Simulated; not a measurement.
# Br2N2Hf2, r2SCAN: a self-consistent calculation at fixed positions

Program: an electronic-structure code (development build), plane waves with its own PAW datasets. The cell is a slab in vacuum. It was generated, and needn't be a real material.

## Input

Lengths are in Å, energies in eV and positions fractional. Keys for the starting density, mixing and convergence are left out.

```yaml
crystal:
  lattice:
    - [5.443935, 0.0, 0.0]
    - [0.000318, -8.639761, 0.0]
    - [0.0, 0.0, 14.750594]
  atoms:
    - { symbol: Br, position: [0.157911, 0.353046, 0.049412] }
    - { symbol: Br, position: [0.633529, 0.657714, 0.038823] }
    - { symbol: "N", position: [0.170133, 0.979958, 0.040815] }
    - { symbol: "N", position: [0.642234, 0.036068, 0.036479] }
    - { symbol: Hf, position: [0.937197, 0.089605, 0.130995] }
    - { symbol: Hf, position: [0.449867, 0.912508, 0.147976] }
kpoints:
  mp_grid: { grid: [4, 2, 1], shift: [0.0, 0.5, 0.0] }
magnetization:
  spin_polarized: false
scf:
  occupations: { method: fermi_dirac, width: 0.0127 }
  lower_state_search: "off"
hamiltonian:
  pseudopotentials: { kind: paw }
  xc: r2scan
basis:
  ecutwfc: 500
```

## Result

- Free energy: -37817.1375 eV per cell, -6302.8563 eV per atom (its zero depends on the PAW datasets)
- Energy extrapolated to zero smearing: -37817.1375 eV per cell
- Valence electrons: 76
- k-points at the start of the run: 4
- Spin: not polarised

Electrons near each atom are the smooth valence density's integral over a sphere (radii in Å: Br 1.40, N 1.02, Hf 1.40). The spheres may overlap, only waves up to 11 Å⁻¹ are summed, and the values aren't ionic charges.

| Atom | Electrons |
|---|---|
| Br 1 | 5.97 |
| Br 2 | 5.94 |
| N 3 | 4.53 |
| N 4 | 4.48 |
| Hf 5 | 23.96 |
| Hf 6 | 23.75 |

Long-wave Fourier components of the smooth valence density, as the integral over the cell of the density times exp(-iG·r), in electrons:

| h k l | d, Å | Re | Im |
|---|---|---|---|
| 0 0 1 | 14.751 | 55.3 | -44.7 |
| 0 1 0 | 8.640 | 43.4 | -0.55 |
| 0 1 1 | 7.455 | 28.4 | -32.5 |
| 0 1 -1 | 7.455 | 27.9 | 29.8 |
| 0 0 2 | 7.375 | 10.6 | -57.4 |
| 0 1 2 | 5.609 | -5.42 | -40.4 |
| 0 1 -2 | 5.609 | -2.87 | 35.8 |
| 1 0 0 | 5.444 | -1.85 | 0.75 |
| 1 0 1 | 5.107 | 0.19 | 2.73 |
| 1 0 -1 | 5.107 | -0.18 | -1.00 |
| 0 0 3 | 4.917 | -24.0 | -34.7 |
| 1 1 0 | 4.606 | 1.60 | -23.4 |
| 1 -1 0 | 4.606 | -3.62 | 26.1 |
| 1 1 1 | 4.397 | -15.2 | -18.1 |

This state isn't known to be the ground state.
